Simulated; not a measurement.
# Al2LiZn2, PBE: a self-consistent calculation at fixed positions

Program: an electronic-structure code (development build), plane waves with its own PAW datasets. The cell is a known structure type with other elements put in, then strained and with its atoms displaced. It was generated, and needn't be a real material.

## Input

Lengths are in Å, energies in eV and positions fractional. Keys for the starting density, mixing and convergence are left out.

```yaml
crystal:
  lattice:
    - [0.096193, 3.925258, 0.007605]
    - [4.06854, 0.096193, 0.076974]
    - [1.983593, 2.000967, -5.059467]
  atoms:
    - { symbol: Al, position: [0.722414, 0.187868, 0.488434] }
    - { symbol: Al, position: [0.214128, 0.752178, 0.467874] }
    - { symbol: Li, position: [0.984193, 0.040758, 0.028306] }
    - { symbol: Zn, position: [0.322146, 0.335288, 0.302003] }
    - { symbol: Zn, position: [0.711601, 0.609232, 0.728529] }
kpoints:
  mp_grid: { grid: [5, 5, 4], shift: [0.0, 0.5, 0.5] }
magnetization:
  spin_polarized: false
scf:
  occupations: { method: fermi_dirac }
  lower_state_search: "off"
hamiltonian:
  pseudopotentials: { kind: paw }
  xc: pbe
basis:
  ecutwfc: 420
```

## Result

- Free energy: -7914.2383 eV per cell, -1582.8477 eV per atom (its zero depends on the PAW datasets)
- Energy extrapolated to zero smearing: -7914.2126 eV per cell
- Valence electrons: 33
- k-points at the start of the run: 50
- Spin: not polarised

Electrons near each atom are the smooth valence density's integral over a sphere (radii in Å: Al 1.40, Li 1.40, Zn 1.40). The spheres may overlap, only waves up to 11 Å⁻¹ are summed, and the values aren't ionic charges.

| Atom | Electrons |
|---|---|
| Al 1 | 2.69 |
| Al 2 | 2.93 |
| Li 3 | 2.52 |
| Zn 4 | 11.97 |
| Zn 5 | 11.66 |

Long-wave Fourier components of the smooth valence density, as its integral over the cell times exp(-iG·r), in electrons:

| h k l | d, Å | Re | Im |
|---|---|---|---|
| 0 0 1 | 5.099 | -5.87 | -0.48 |
| 0 1 0 | 3.825 | -9.70 | -2.61 |
| 0 1 1 | 3.726 | -9.46 | -1.83 |
| 1 0 0 | 3.664 | -4.17 | 0.87 |
| 1 0 1 | 3.658 | -13.5 | 2.94 |
| 1 1 1 | 2.892 | 16.7 | -1.56 |
| 1 -1 0 | 2.756 | 15.3 | -3.55 |
| 0 1 -1 | 2.657 | 15.0 | 3.55 |
| 1 0 -1 | 2.572 | 16.8 | 0.24 |
| 1 0 2 | 2.566 | 12.3 | -3.71 |
| 0 1 2 | 2.559 | 15.5 | -1.19 |
| 0 0 2 | 2.550 | -11.4 | 2.12 |
| 1 1 0 | 2.547 | -5.61 | -0.58 |
| 1 1 2 | 2.485 | 2.31 | -0.68 |

This state isn't known to be the ground state.
